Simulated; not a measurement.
# Cl2O8Cu4As2, a composed functional: a self-consistent calculation at fixed positions

Program: an electronic-structure code (development build), plane waves with its own PAW datasets. The cell is strained, with displaced atoms. It was generated, and needn't be a real material.

## Input

Lengths are in Å, energies in eV and positions fractional. Keys for the starting density, mixing and convergence are left out.

```yaml
crystal:
  lattice:
    - [6.598848, 0.087901, -0.11718]
    - [0.08422, 6.430733, -0.073404]
    - [-0.176415, -0.056132, 4.829119]
  atoms:
    - { symbol: Cl, position: [0.245165, 0.249095, 0.846319] }
    - { symbol: Cl, position: [0.757067, 0.748473, 0.160252] }
    - { symbol: O, position: [0.197478, 0.543415, 0.304908] }
    - { symbol: O, position: [0.801442, 0.047905, 0.694381] }
    - { symbol: O, position: [0.800595, 0.450872, 0.698385] }
    - { symbol: O, position: [0.199727, 0.954243, 0.30554] }
    - { symbol: Cu, position: [0.998049, 0.001163, 0.001591] }
    - { symbol: Cu, position: [0.001194, 0.49659, 0.002482] }
    - { symbol: O, position: [0.445788, 0.753778, 0.669588] }
    - { symbol: O, position: [0.551705, 0.25383, 0.339464] }
    - { symbol: O, position: [0.064097, 0.755098, 0.754654] }
    - { symbol: O, position: [0.93775, 0.257365, 0.237621] }
    - { symbol: Cu, position: [0.273249, 0.253855, 0.357717] }
    - { symbol: Cu, position: [0.724494, 0.749103, 0.649993] }
    - { symbol: As, position: [0.245055, 0.753515, 0.513444] }
    - { symbol: As, position: [0.749425, 0.248911, 0.483876] }
kpoints:
  mp_grid: { grid: [3, 3, 4], shift: [0.0, 0.5, 0.5] }
magnetization:
  spin_polarized: false
scf:
  occupations: { method: fermi_dirac }
  lower_state_search: "off"
hamiltonian:
  pseudopotentials: { kind: paw }
  xc: { exchange: { rpbe: 0.15, pbe: 0.85 }, correlation: lda }
basis:
  ecutwfc: 420
```

## Result

- Free energy: -43208.3961 eV per cell, -2700.5248 eV per atom (its zero depends on the PAW datasets)
- Energy extrapolated to zero smearing: -43208.1796 eV per cell
- Valence electrons: 168
- k-points at the start of the run: 18
- Spin: not polarised

Electrons near each atom are the smooth valence density's integral over a sphere (radii in Å: Cl 1.28, O 0.95, Cu 1.40, As 1.40). The spheres may overlap, only waves up to 11 Å⁻¹ are summed, and the values aren't ionic charges.

| Atom | Electrons |
|---|---|
| Cl 1 | 6.37 |
| Cl 2 | 6.37 |
| O 3 | 5.87 |
| O 4 | 5.86 |
| O 5 | 5.88 |
| O 6 | 5.88 |
| Cu 7 | 18.96 |
| Cu 8 | 18.97 |
| O 9 | 6.12 |
| O 10 | 6.22 |
| O 11 | 5.82 |
| O 12 | 5.79 |
| Cu 13 | 19.01 |
| Cu 14 | 18.93 |
| As 15 | 17.72 |
| As 16 | 17.83 |

Long-wave Fourier components of the smooth valence density, as its integral over the cell times exp(-iG·r), in electrons:

| h k l | d, Å | Re | Im |
|---|---|---|---|
| 1 0 0 | 6.589 | 37.6 | -0.09 |
| 0 1 0 | 6.428 | -0.26 | -0.76 |
| 0 0 1 | 4.824 | -17.3 | -0.03 |
| 1 1 0 | 4.660 | -5.77 | -0.17 |
| 1 -1 0 | 4.544 | 5.67 | 0.41 |
| 1 0 -1 | 3.996 | 64.6 | 1.51 |
| 0 1 -1 | 3.900 | 32.7 | -0.95 |
| 0 1 1 | 3.818 | -32.9 | 1.01 |
| 1 0 1 | 3.796 | 11.1 | -0.13 |
| 1 1 -1 | 3.446 | -15.6 | -1.17 |
| 1 -1 -1 | 3.344 | 14.3 | 0.95 |
| 2 0 0 | 3.294 | -28.1 | -0.86 |
| 1 -1 1 | 3.273 | 5.61 | 1.75 |
| 1 1 1 | 3.265 | -5.01 | -0.80 |

This state isn't known to be the ground state.
